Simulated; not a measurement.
# RbCd4As3, a composed functional: a self-consistent calculation at fixed positions

Program: an electronic-structure code (development build), plane waves with its own PAW datasets. The cell is strained, with displaced atoms. It was generated, and needn't be a real material.

## Input

Lengths are in Å, energies in eV and positions fractional. Keys for the starting density, mixing and convergence are left out.

```yaml
crystal:
  lattice:
    - [4.675662, -0.047919, -0.145871]
    - [-2.37933, 3.917388, 0.162022]
    - [-2.753088, 1.604852, 12.549012]
  atoms:
    - { symbol: Rb, position: [0.473781, 0.449722, 0.513681] }
    - { symbol: Cd, position: [0.102874, 0.936042, 0.256164] }
    - { symbol: Cd, position: [0.875598, 0.049729, 0.74266] }
    - { symbol: Cd, position: [0.266963, 0.625875, 0.901457] }
    - { symbol: Cd, position: [0.670807, 0.309024, 0.110425] }
    - { symbol: As, position: [0.176297, 0.780798, 0.680192] }
    - { symbol: As, position: [0.851283, 0.253009, 0.303893] }
    - { symbol: As, position: [0.003058, 0.019871, 0.002644] }
kpoints:
  mp_grid: { grid: [5, 5, 2], shift: [0.5, 0.0, 0.5] }
magnetization:
  spin_polarized: false
scf:
  occupations: { method: fermi_dirac }
  lower_state_search: "off"
hamiltonian:
  pseudopotentials: { kind: paw }
  xc: { exchange: r2scan, correlation: pbesol }
basis:
  ecutwfc: 500
```

## Result

- Free energy: -51005.1777 eV per cell, -6375.6472 eV per atom (its zero depends on the PAW datasets)
- Energy extrapolated to zero smearing: -51005.1775 eV per cell
- Valence electrons: 134
- k-points at the start of the run: 25
- Spin: not polarised

Electrons near each atom are the smooth valence density's integral over a sphere (radii in Å: Rb 1.40, Cd 1.40, As 1.40). The spheres may overlap, only waves up to 11 Å⁻¹ are summed, and the values aren't ionic charges.

| Atom | Electrons |
|---|---|
| Rb 1 | 7.50 |
| Cd 2 | 18.71 |
| Cd 3 | 18.65 |
| Cd 4 | 18.67 |
| Cd 5 | 18.73 |
| As 6 | 14.10 |
| As 7 | 14.21 |
| As 8 | 14.08 |

Long-wave Fourier components of the smooth valence density, as its integral over the cell times exp(-iG·r), in electrons:

| h k l | d, Å | Re | Im |
|---|---|---|---|
| 0 0 1 | 12.418 | 24.2 | -1.22 |
| 0 0 2 | 6.209 | -25.3 | -4.57 |
| 0 0 3 | 4.139 | 20.3 | 5.60 |
| 1 -1 -1 | 4.046 | 26.1 | 2.48 |
| 1 0 0 | 3.935 | 33.0 | -2.44 |
| 1 0 -1 | 3.907 | -11.3 | -0.17 |
| 1 -1 0 | 3.883 | -6.83 | 0.58 |
| 0 1 0 | 3.851 | 20.9 | -5.52 |
| 0 1 1 | 3.842 | -24.5 | -3.56 |
| 1 -1 -2 | 3.813 | 40.7 | 0.77 |
| 1 0 1 | 3.612 | 19.5 | -0.33 |
| 1 0 -2 | 3.549 | -41.1 | -11.8 |
| 0 1 -1 | 3.534 | 26.1 | -2.25 |
| 0 1 2 | 3.513 | -35.9 | -7.67 |

This state isn't known to be the ground state.
